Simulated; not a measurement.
# O2ClBrTi2, BLYP: a self-consistent calculation at fixed positions

Program: an electronic-structure code (development build), plane waves with its own PAW datasets. The cell is a crystal's, with a point defect. It was generated, and needn't be a real material.

## Input

Lengths are in Å, energies in eV and positions fractional. Keys for the starting density, mixing and convergence are left out.

```yaml
crystal:
  lattice:
    - [3.786428, 0.028337, -0.050865]
    - [0.025156, 3.403848, -0.034477]
    - [-0.108085, -0.082525, 8.324798]
  atoms:
    - { symbol: O, position: [0.739613, 0.753713, 0.943841] }
    - { symbol: O, position: [0.258397, 0.204206, 0.064323] }
    - { symbol: Cl, position: [0.260579, 0.24579, 0.659133] }
    - { symbol: Br, position: [0.775393, 0.730162, 0.336213] }
    - { symbol: Ti, position: [0.228776, 0.759917, 0.888429] }
    - { symbol: Ti, position: [0.749184, 0.255696, 0.109481] }
kpoints:
  mp_grid: { grid: [5, 5, 2], shift: [0.0, 0.5, 0.0] }
magnetization:
  spin_polarized: false
scf:
  occupations: { method: fermi_dirac, width: 0.0591 }
  lower_state_search: "off"
hamiltonian:
  pseudopotentials: { kind: paw }
  xc: blyp
basis:
  ecutwfc: 420
```

## Result

- Free energy: -10038.2990 eV per cell, -1673.0498 eV per atom (its zero depends on the PAW datasets)
- Energy extrapolated to zero smearing: -10038.2717 eV per cell
- Valence electrons: 50
- k-points at the start of the run: 26
- Spin: not polarised

Electrons near each atom are the smooth valence density's integral over a sphere (radii in Å: O 0.95, Cl 1.28, Br 1.40, Ti 1.40). The spheres may overlap, only waves up to 11 Å⁻¹ are summed, and the values aren't ionic charges.

| Atom | Electrons |
|---|---|
| O 1 | 5.78 |
| O 2 | 5.78 |
| Cl 3 | 6.20 |
| Br 4 | 6.15 |
| Ti 5 | 11.23 |
| Ti 6 | 11.39 |

Long-wave Fourier components of the smooth valence density, as its integral over the cell times exp(-iG·r), in electrons:

| h k l | d, Å | Re | Im |
|---|---|---|---|
| 0 0 1 | 8.321 | 20.9 | -0.12 |
| 0 0 2 | 4.161 | 6.56 | -0.95 |
| 1 0 0 | 3.785 | 0.80 | -0.50 |
| 1 0 -1 | 3.480 | -13.1 | 0.68 |
| 1 0 1 | 3.412 | 13.1 | 0.63 |
| 0 1 0 | 3.403 | 1.37 | -0.46 |
| 0 1 -1 | 3.172 | 8.67 | 0.20 |
| 0 1 1 | 3.128 | -5.43 | 1.03 |
| 1 0 -2 | 2.837 | -2.87 | -0.85 |
| 0 0 3 | 2.774 | 2.54 | -0.03 |
| 1 0 2 | 2.764 | 2.31 | 2.04 |
| 0 1 -2 | 2.660 | 24.0 | 0.91 |
| 0 1 2 | 2.609 | -21.5 | -0.03 |
| 1 1 0 | 2.549 | 0.10 | -0.70 |

This state isn't known to be the ground state.
